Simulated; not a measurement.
# W4Te8, r2SCAN: a self-consistent calculation at fixed positions

Program: an electronic-structure code (development build), plane waves with its own PAW datasets. The cell is a slab in vacuum. It was generated, and needn't be a real material.

## Input

Lengths are in Å, energies in eV and positions fractional. Keys for the starting density, mixing and convergence are left out.

```yaml
crystal:
  lattice:
    - [3.512587, 0.0, 0.0]
    - [-0.039966, 14.298382, 0.0]
    - [0.0, 0.0, 22.82252833]
  atoms:
    - { symbol: W, position: [0.952102, 0.979739, 0.42978933] }
    - { symbol: W, position: [0.491768, 0.490705, 0.40232575] }
    - { symbol: W, position: [0.497027, 0.98359, 0.53198144] }
    - { symbol: W, position: [0.014207, 0.481413, 0.58070667] }
    - { symbol: Te, position: [0.517838, 0.083786, 0.62756098] }
    - { symbol: Te, position: [0.005519, 0.572224, 0.47038877] }
    - { symbol: Te, position: [0.007342, 0.336826, 0.37243902] }
    - { symbol: Te, position: [0.585365, 0.842823, 0.4590161] }
    - { symbol: Te, position: [0.52376, 0.377074, 0.50614068] }
    - { symbol: Te, position: [0.017642, 0.884499, 0.59574608] }
    - { symbol: Te, position: [0.023416, 0.13599, 0.50602063] }
    - { symbol: Te, position: [0.545339, 0.614721, 0.60239927] }
kpoints:
  mp_grid: { grid: [5, 2, 1], shift: [0.0, 0.5, 0.0] }
magnetization:
  spin_polarized: false
scf:
  occupations: { method: gaussian, width: 0.0268 }
  lower_state_search: "off"
hamiltonian:
  pseudopotentials: { kind: paw }
  xc: r2scan
efield:
  axis: 3
  dipole_correction: true
  amplitude: 0.047
basis:
  ecutwfc: 500
```

## Result

- Free energy: -97537.0342 eV per cell, -8128.0862 eV per atom (its zero depends on the PAW datasets)
- Energy extrapolated to zero smearing: -97537.0288 eV per cell
- Valence electrons: 184
- k-points at the start of the run: 5
- Spin: not polarised

Electrons near each atom are the smooth valence density's integral over a sphere (radii in Å: W 1.40, Te 1.40). The spheres may overlap, only waves up to 11 Å⁻¹ are summed, and the values aren't ionic charges.

| Atom | Electrons |
|---|---|
| W 1 | 12.30 |
| W 2 | 12.25 |
| W 3 | 12.53 |
| W 4 | 12.27 |
| Te 5 | 14.07 |
| Te 6 | 14.27 |
| Te 7 | 14.02 |
| Te 8 | 14.31 |
| Te 9 | 14.10 |
| Te 10 | 14.18 |
| Te 11 | 14.09 |
| Te 12 | 14.18 |

Long-wave Fourier components of the smooth valence density, as its integral over the cell times exp(-iG·r), in electrons:

| h k l | d, Å | Re | Im |
|---|---|---|---|
| 0 0 1 | 22.823 | -160 | 8.32 |
| 0 1 0 | 14.298 | -1.08 | -2.58 |
| 0 1 1 | 12.117 | -9.84 | 13.9 |
| 0 1 -1 | 12.117 | 9.53 | -13.2 |
| 0 0 2 | 11.411 | 99.0 | -11.9 |
| 0 1 2 | 8.919 | 15.8 | -13.9 |
| 0 1 -2 | 8.919 | -9.14 | 21.0 |
| 0 0 3 | 7.607 | -32.3 | 8.55 |
| 0 2 0 | 7.149 | 53.7 | 12.2 |
| 0 2 1 | 6.822 | -27.4 | -3.34 |
| 0 2 -1 | 6.822 | -67.2 | -18.9 |
| 0 1 3 | 6.716 | -13.0 | 5.82 |
| 0 1 -3 | 6.716 | -1.33 | -13.1 |
| 0 2 2 | 6.058 | 3.42 | -2.29 |

This state isn't known to be the ground state.
